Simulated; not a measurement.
# Ga2Be6, a composed functional: a self-consistent calculation at fixed positions

Program: an electronic-structure code (development build), plane waves with its own PAW datasets. The cell is a known structure type with other elements put in, at an estimated volume. It was generated, and needn't be a real material.

## Input

Lengths are in Å, energies in eV and positions fractional. Keys for the starting density, mixing and convergence are left out.

```yaml
crystal:
  lattice:
    - [4.80054, 0.0, 0.0]
    - [-2.40027, 4.15739, 0.0]
    - [-2.40027, 1.385797, 4.147314]
  atoms:
    - { symbol: Ga, position: [0.0, 0.0, 0.0] }
    - { symbol: Ga, position: [0.5, 0.5, 0.5] }
    - { symbol: Be, position: [0.1424, 0.6425, 0.2499] }
    - { symbol: Be, position: [0.3575, 0.25, 0.2499] }
    - { symbol: Be, position: [0.75, 0.8576, 0.2499] }
    - { symbol: Be, position: [0.8576, 0.3575, 0.7501] }
    - { symbol: Be, position: [0.6425, 0.75, 0.7501] }
    - { symbol: Be, position: [0.25, 0.1424, 0.7501] }
kpoints:
  mp_grid: { grid: [5, 5, 4], shift: [0.5, 0.5, 0.0] }
magnetization:
  spin_polarized: false
scf:
  occupations: { method: fermi_dirac }
  lower_state_search: "off"
hamiltonian:
  pseudopotentials: { kind: paw }
  xc: { exchange: r2scan, correlation: pbesol }
basis:
  ecutwfc: 500
```

## Result

- Free energy: -8137.1020 eV per cell, -1017.1377 eV per atom (its zero depends on the PAW datasets)
- Energy extrapolated to zero smearing: -8137.0878 eV per cell
- Valence electrons: 38
- k-points at the start of the run: 51
- Spin: not polarised

Electrons near each atom are the smooth valence density's integral over a sphere (radii in Å: Ga 1.40, Be 1.31). The spheres may overlap, only waves up to 11 Å⁻¹ are summed, and the values aren't ionic charges.

| Atom | Electrons |
|---|---|
| Ga 1 | 14.09 |
| Ga 2 | 14.09 |
| Be 3 | 2.89 |
| Be 4 | 2.89 |
| Be 5 | 2.89 |
| Be 6 | 2.89 |
| Be 7 | 2.89 |
| Be 8 | 2.89 |

Long-wave Fourier components of the smooth valence density, as its integral over the cell times exp(-iG·r), in electrons:

| h k l | d, Å | Re | Im |
|---|---|---|---|
| 0 1 1 | 3.457 | 21.0 | 0.00 |
| 1 0 -1 | 3.457 | 21.0 | 0.00 |
| 1 -1 0 | 3.457 | 21.0 | 0.00 |
| 0 1 -1 | 2.491 | 15.9 | 0.00 |
| 1 -1 -2 | 2.491 | 15.9 | 0.00 |
| 1 0 1 | 2.491 | 15.9 | 0.00 |
| 1 1 0 | 2.400 | 15.3 | 0.00 |
| 1 -2 -1 | 2.400 | 15.3 | 0.00 |
| 2 -1 -1 | 2.400 | 15.3 | 0.00 |
| 1 1 1 | 2.077 | 0.24 | 0.00 |
| 1 1 -1 | 2.077 | -0.24 | 0.00 |
| 2 -1 -2 | 2.077 | 0.24 | 0.00 |
| 1 -2 0 | 2.077 | 0.24 | 0.00 |
| 1 -2 -2 | 2.077 | -0.24 | 0.00 |

This state isn't known to be the ground state.
